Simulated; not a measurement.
# IrLiGa2, PBE: a self-consistent calculation at fixed positions

Program: an electronic-structure code (development build), plane waves with its own PAW datasets. The cell is strained, with displaced atoms. It was generated, and needn't be a real material.

## Input

Lengths are in Å, energies in eV and positions fractional. Keys for the starting density, mixing and convergence are left out.

```yaml
crystal:
  lattice:
    - [0.029343, 3.001988, 2.982421]
    - [2.992703, 0.01812, 2.993645]
    - [2.963954, 2.984462, 0.046869]
  atoms:
    - { symbol: Ir, position: [0.994008, 0.993907, 0.013006] }
    - { symbol: Li, position: [0.486924, 0.506421, 0.521365] }
    - { symbol: Ga, position: [0.23756, 0.252455, 0.243719] }
    - { symbol: Ga, position: [0.68098, 0.761243, 0.790703] }
kpoints:
  mp_grid: { grid: [5, 5, 5], shift: [0.5, 0.5, 0.0] }
magnetization:
  spin_polarized: false
scf:
  occupations: { method: fermi_dirac }
  lower_state_search: "off"
hamiltonian:
  pseudopotentials: { kind: paw }
  xc: pbe
basis:
  ecutwfc: 420
```

## Result

- Free energy: -19707.6235 eV per cell, -4926.9059 eV per atom (its zero depends on the PAW datasets)
- Energy extrapolated to zero smearing: -19707.6044 eV per cell
- Valence electrons: 46
- k-points at the start of the run: 63
- Spin: not polarised

Electrons near each atom are the smooth valence density's integral over a sphere (radii in Å: Ir 1.40, Li 1.40, Ga 1.40). The spheres may overlap, only waves up to 11 Å⁻¹ are summed, and the values aren't ionic charges.

| Atom | Electrons |
|---|---|
| Ir 1 | 16.34 |
| Li 2 | 3.34 |
| Ga 3 | 12.43 |
| Ga 4 | 12.49 |

Long-wave Fourier components of the smooth valence density, as its integral over the cell times exp(-iG·r), in electrons:

| h k l | d, Å | Re | Im |
|---|---|---|---|
| 1 1 1 | 3.467 | 9.37 | 0.13 |
| 0 1 0 | 3.439 | 9.78 | 0.51 |
| 1 0 0 | 3.421 | 5.89 | -0.64 |
| 0 0 1 | 3.394 | 12.0 | -0.94 |
| 1 0 1 | 2.984 | -6.07 | -3.23 |
| 1 1 0 | 2.964 | -5.72 | -2.97 |
| 0 1 1 | 2.963 | -5.83 | 1.93 |
| 1 2 1 | 2.116 | 22.1 | 0.89 |
| 2 1 1 | 2.116 | 21.0 | 5.19 |
| 1 1 2 | 2.103 | 21.8 | -0.93 |
| 1 -1 0 | 2.103 | 21.1 | 4.33 |
| 0 1 -1 | 2.090 | 21.7 | 1.80 |
| 1 0 -1 | 2.075 | 20.0 | 5.83 |
| 2 1 2 | 1.806 | 2.79 | -0.15 |

This state isn't known to be the ground state.
